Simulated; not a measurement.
# O4As4Sb4, r2SCAN: a self-consistent calculation at fixed positions

Program: an electronic-structure code (development build), plane waves with its own PAW datasets. The cell is a known structure type with other elements put in, at an estimated volume. It was generated, and needn't be a real material.

## Input

Lengths are in Å, energies in eV and positions fractional. Keys for the starting density, mixing and convergence are left out.

```yaml
crystal:
  lattice:
    - [9.494903, 0.0, 0.0]
    - [0.0, 4.386296, 0.0]
    - [0.0, 0.0, 5.8673]
  atoms:
    - { symbol: O, position: [0.0542, 0.75, 0.0903] }
    - { symbol: O, position: [0.4458, 0.25, 0.5903] }
    - { symbol: O, position: [0.5542, 0.75, 0.4097] }
    - { symbol: O, position: [0.9458, 0.25, 0.9097] }
    - { symbol: As, position: [0.2662, 0.25, 0.0473] }
    - { symbol: As, position: [0.2338, 0.75, 0.5473] }
    - { symbol: As, position: [0.7662, 0.25, 0.4527] }
    - { symbol: As, position: [0.7338, 0.75, 0.9527] }
    - { symbol: Sb, position: [0.07071, 0.25, 0.21242] }
    - { symbol: Sb, position: [0.42929, 0.75, 0.71242] }
    - { symbol: Sb, position: [0.57071, 0.25, 0.28758] }
    - { symbol: Sb, position: [0.92929, 0.75, 0.78758] }
kpoints:
  mp_grid: { grid: [2, 4, 3], shift: [0.5, 0.5, 0.5] }
magnetization:
  spin_polarized: false
scf:
  occupations: { method: fermi_dirac }
  lower_state_search: "off"
hamiltonian:
  pseudopotentials: { kind: paw }
  xc: r2scan
basis:
  ecutwfc: 500
```

## Result

- Free energy: -47711.4568 eV per cell, -3975.9547 eV per atom (its zero depends on the PAW datasets)
- Energy extrapolated to zero smearing: -47711.3485 eV per cell
- Valence electrons: 144
- k-points at the start of the run: 4
- Spin: not polarised

Electrons near each atom are the smooth valence density's integral over a sphere (radii in Å: O 0.95, As 1.40, Sb 1.40). The spheres may overlap, only waves up to 11 Å⁻¹ are summed, and the values aren't ionic charges.

| Atom | Electrons |
|---|---|
| O 1 | 5.62 |
| O 2 | 5.62 |
| O 3 | 5.62 |
| O 4 | 5.62 |
| As 5 | 14.26 |
| As 6 | 14.26 |
| As 7 | 14.26 |
| As 8 | 14.26 |
| Sb 9 | 13.36 |
| Sb 10 | 13.36 |
| Sb 11 | 13.36 |
| Sb 12 | 13.36 |

Long-wave Fourier components of the smooth valence density, as its integral over the cell times exp(-iG·r), in electrons:

| h k l | d, Å | Re | Im |
|---|---|---|---|
| 1 0 1 | 4.991 | 22.3 | 0.00 |
| 1 0 -1 | 4.991 | 22.3 | 0.00 |
| 2 0 0 | 4.747 | -3.00 | 0.00 |
| 2 0 1 | 3.691 | -34.7 | 0.00 |
| 2 0 -1 | 3.691 | 34.7 | 0.00 |
| 0 1 1 | 3.513 | -40.8 | 0.00 |
| 0 1 -1 | 3.513 | 40.8 | 0.00 |
| 1 1 1 | 3.295 | -38.8 | 0.00 |
| 1 1 -1 | 3.295 | -38.8 | 0.00 |
| 1 -1 1 | 3.295 | 38.8 | 0.00 |
| 1 -1 -1 | 3.295 | 38.8 | 0.00 |
| 2 1 0 | 3.222 | -8.71 | 0.00 |
| 2 -1 0 | 3.222 | 8.71 | 0.00 |
| 0 0 2 | 2.934 | 9.42 | 0.00 |

This state isn't known to be the ground state.
